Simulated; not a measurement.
# CrAsO4, PBE0: a self-consistent calculation at fixed positions

Program: an electronic-structure code (development build), plane waves with its own PAW datasets. The cell is a known structure type with other elements put in, then strained and with its atoms displaced. It was generated, and needn't be a real material.

## Input

Lengths are in Å, energies in eV and positions fractional. Keys for the starting density, mixing and convergence are left out.

```yaml
crystal:
  lattice:
    - [-2.4121, 2.393431, 3.239726]
    - [2.390171, -2.399748, 3.228205]
    - [2.401949, 2.389597, -3.244387]
  atoms:
    - { symbol: Cr, position: [0.997724, 0.02245, 0.02698], spin: 3.0 }
    - { symbol: As, position: [0.251971, 0.747072, 0.502592] }
    - { symbol: O, position: [0.388569, 0.358737, 0.51397] }
    - { symbol: O, position: [0.623653, 0.148061, 0.013596] }
    - { symbol: O, position: [0.852298, 0.906063, 0.507215] }
    - { symbol: O, position: [0.091664, 0.576573, 0.918848] }
kpoints:
  mp_grid: { grid: [3, 3, 3], shift: [0, 0, 0] }
magnetization:
  spin_polarized: true
scf:
  occupations: { method: fermi_dirac, width: 0.0123 }
hamiltonian:
  pseudopotentials: { kind: paw }
  xc: pbe0
basis:
  ecutwfc: 420
```

## Result

The hybrid ran on the mesh above. Its free energy and density were then corrected to a 5×5×5 mesh, by adding the change that a PBE run showed between the two meshes.

- Free energy: -10496.2518 eV per cell, -1749.3753 eV per atom (its zero depends on the PAW datasets)
- Valence electrons: 53
- k-points at the start of the run: 14
- Spin: collinear
- Total spin moment of the cell: about 1.1 μB

Electrons near each atom are the smooth valence density's integral over a sphere (radii in Å: Cr 1.40, As 1.40, O 0.95). The spheres may overlap, only waves up to 11 Å⁻¹ are summed, and the values aren't ionic charges. The spin moments are the program's own, from other spheres that don't overlap.

| Atom | Electrons | Spin moment, μB |
|---|---|---|
| Cr 1 | 13.98 | 1.87 |
| As 2 | 14.17 | -0.05 |
| O 3 | 5.62 | -0.22 |
| O 4 | 5.63 | -0.18 |
| O 5 | 5.54 | -0.34 |
| O 6 | 5.47 | -0.51 |

Long-wave Fourier components of the smooth valence density, as its integral over the cell times exp(-iG·r), in electrons:

| h k l | d, Å | Re | Im |
|---|---|---|---|
| 1 0 -1 | 3.863 | 9.41 | 11.2 |
| 0 1 -1 | 3.849 | 10.1 | -9.24 |
| 1 0 0 | 3.842 | 10.1 | -9.40 |
| 0 1 0 | 3.838 | 9.63 | 6.87 |
| 1 -1 0 | 3.393 | -1.08 | 2.24 |
| 0 0 1 | 3.378 | -1.42 | 1.02 |
| 1 1 -1 | 3.234 | 0.02 | 0.19 |
| 1 -1 -1 | 2.396 | 1.98 | 2.58 |
| 1 -1 1 | 2.392 | 1.99 | -2.24 |
| 2 0 -1 | 2.345 | 16.8 | -12.8 |
| 1 1 -2 | 2.343 | 16.6 | 15.8 |
| 0 2 -1 | 2.337 | 15.3 | -14.4 |
| 1 1 0 | 2.329 | 14.7 | 13.0 |
| 2 -1 -1 | 2.040 | 9.22 | -5.21 |

This state isn't known to be the ground state. A hybrid can settle in a wrong state on a partly filled d or f shell, so these values are doubtful.
